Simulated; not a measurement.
# LuS2Cs, PBE: a self-consistent calculation at fixed positions

Program: an electronic-structure code (development build), plane waves with its own PAW datasets. The cell is a known structure type with other elements put in, at an estimated volume. It was generated, and needn't be a real material.

## Input

Lengths are in Å, energies in eV and positions fractional. Keys for the starting density, mixing and convergence are left out.

```yaml
crystal:
  lattice:
    - [2.031225, 3.518177, 0.0]
    - [-2.031225, 3.518177, 0.0]
    - [0.0, -2.345451, 7.748957]
  atoms:
    - { symbol: Lu, position: [0.5, 0.5, 0.5] }
    - { symbol: S, position: [0.2303, 0.2303, 0.6909] }
    - { symbol: S, position: [0.7697, 0.7697, 0.3091] }
    - { symbol: Cs, position: [0.0, 0.0, 0.0] }
kpoints:
  mp_grid: { grid: [5, 5, 3], shift: [0.5, 0.5, 0.5] }
magnetization:
  spin_polarized: false
scf:
  occupations: { method: cold, width: 0.0104 }
  lower_state_search: "off"
hamiltonian:
  pseudopotentials: { kind: paw }
  xc: pbe
basis:
  ecutwfc: 420
```

## Result

- Free energy: -22214.4048 eV per cell, -5553.6012 eV per atom (its zero depends on the PAW datasets)
- Energy extrapolated to zero smearing: -22214.4048 eV per cell
- Valence electrons: 46
- k-points at the start of the run: 24
- Spin: not polarised

Electrons near each atom are the smooth valence density's integral over a sphere (radii in Å: Lu 1.40, S 1.32, Cs 1.40). The spheres may overlap, only waves up to 11 Å⁻¹ are summed, and the values aren't ionic charges.

| Atom | Electrons |
|---|---|
| Lu 1 | 22.74 |
| S 2 | 5.37 |
| S 3 | 5.37 |
| Cs 4 | 6.72 |

Long-wave Fourier components of the smooth valence density, as its integral over the cell times exp(-iG·r), in electrons:

| h k l | d, Å | Re | Im |
|---|---|---|---|
| 0 0 1 | 7.749 | -19.7 | 0.00 |
| 0 0 2 | 3.874 | 18.2 | 0.00 |
| 0 1 0 | 3.479 | -13.7 | 0.00 |
| 1 0 0 | 3.479 | -13.7 | 0.00 |
| 1 1 -1 | 3.479 | -13.7 | 0.00 |
| 0 1 -1 | 3.367 | 15.7 | 0.00 |
| 1 0 -1 | 3.367 | 15.7 | 0.00 |
| 1 1 0 | 3.367 | 15.7 | 0.00 |
| 0 1 1 | 3.010 | 25.0 | 0.00 |
| 1 0 1 | 3.010 | 25.0 | 0.00 |
| 1 1 -2 | 3.010 | 25.0 | 0.00 |
| 1 1 1 | 2.805 | -11.2 | 0.00 |
| 0 1 -2 | 2.805 | -11.2 | 0.00 |
| 1 0 -2 | 2.805 | -11.2 | 0.00 |

This state isn't known to be the ground state.
